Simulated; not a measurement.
# ZrF6Sr2, HSE06: a self-consistent calculation at fixed positions

Program: an electronic-structure code (development build), plane waves with its own PAW datasets. The cell is a known structure type with other elements put in, at an estimated volume. It was generated, and needn't be a real material.

## Input

Lengths are in Å, energies in eV and positions fractional. Keys for the starting density, mixing and convergence are left out.

```yaml
crystal:
  lattice:
    - [3.030716, 5.249352, 0.0]
    - [-3.030716, 5.249352, 0.0]
    - [0.0, 0.0, 4.737562]
  atoms:
    - { symbol: Zr, position: [0.0, 0.0, 0.0] }
    - { symbol: F, position: [0.16, 0.68, 0.198] }
    - { symbol: F, position: [0.16, 0.16, 0.198] }
    - { symbol: F, position: [0.68, 0.16, 0.198] }
    - { symbol: F, position: [0.84, 0.32, 0.802] }
    - { symbol: F, position: [0.32, 0.84, 0.802] }
    - { symbol: F, position: [0.84, 0.84, 0.802] }
    - { symbol: Sr, position: [0.3333, 0.3334, 0.692] }
    - { symbol: Sr, position: [0.6667, 0.6666, 0.308] }
kpoints:
  mp_grid: { grid: [2, 2, 3], shift: [0, 0, 0] }
magnetization:
  spin_polarized: false
scf:
  occupations: { method: fermi_dirac }
hamiltonian:
  pseudopotentials: { kind: paw }
  xc: hse06
basis:
  ecutwfc: 420
```

## Result

The hybrid ran on the mesh above. Its free energy and density were then corrected to a 4×4×4 mesh, by adding the change that a PBE run showed between the two meshes.

- Free energy: -16138.2186 eV per cell, -1793.1354 eV per atom (its zero depends on the PAW datasets)
- Valence electrons: 74
- k-points at the start of the run: 6
- Spin: not polarised

Electrons near each atom are the smooth valence density's integral over a sphere (radii in Å: Zr 1.40, F 0.96, Sr 1.40). The spheres may overlap, only waves up to 11 Å⁻¹ are summed, and the values aren't ionic charges.

| Atom | Electrons |
|---|---|
| Zr 1 | 11.30 |
| F 2 | 6.81 |
| F 3 | 6.81 |
| F 4 | 6.81 |
| F 5 | 6.81 |
| F 6 | 6.81 |
| F 7 | 6.81 |
| Sr 8 | 7.91 |
| Sr 9 | 7.91 |

Long-wave Fourier components of the smooth valence density, as its integral over the cell times exp(-iG·r), in electrons:

| h k l | d, Å | Re | Im |
|---|---|---|---|
| 0 1 0 | 5.249 | 10.2 | 0.00 |
| 1 0 0 | 5.249 | 10.2 | 0.00 |
| 1 1 0 | 5.249 | 10.2 | 0.00 |
| 0 0 1 | 4.738 | 15.9 | 0.00 |
| 0 1 1 | 3.517 | 11.1 | 0.00 |
| 0 1 -1 | 3.517 | 11.2 | 0.00 |
| 1 0 1 | 3.517 | 11.1 | 0.00 |
| 1 0 -1 | 3.517 | 11.2 | 0.00 |
| 1 1 1 | 3.517 | 11.2 | 0.00 |
| 1 1 -1 | 3.517 | 11.1 | 0.00 |
| 1 2 0 | 3.031 | 4.27 | 0.00 |
| 1 -1 0 | 3.031 | 4.27 | 0.00 |
| 2 1 0 | 3.031 | 4.27 | 0.00 |
| 0 2 0 | 2.625 | -14.0 | 0.00 |

This state isn't known to be the ground state.
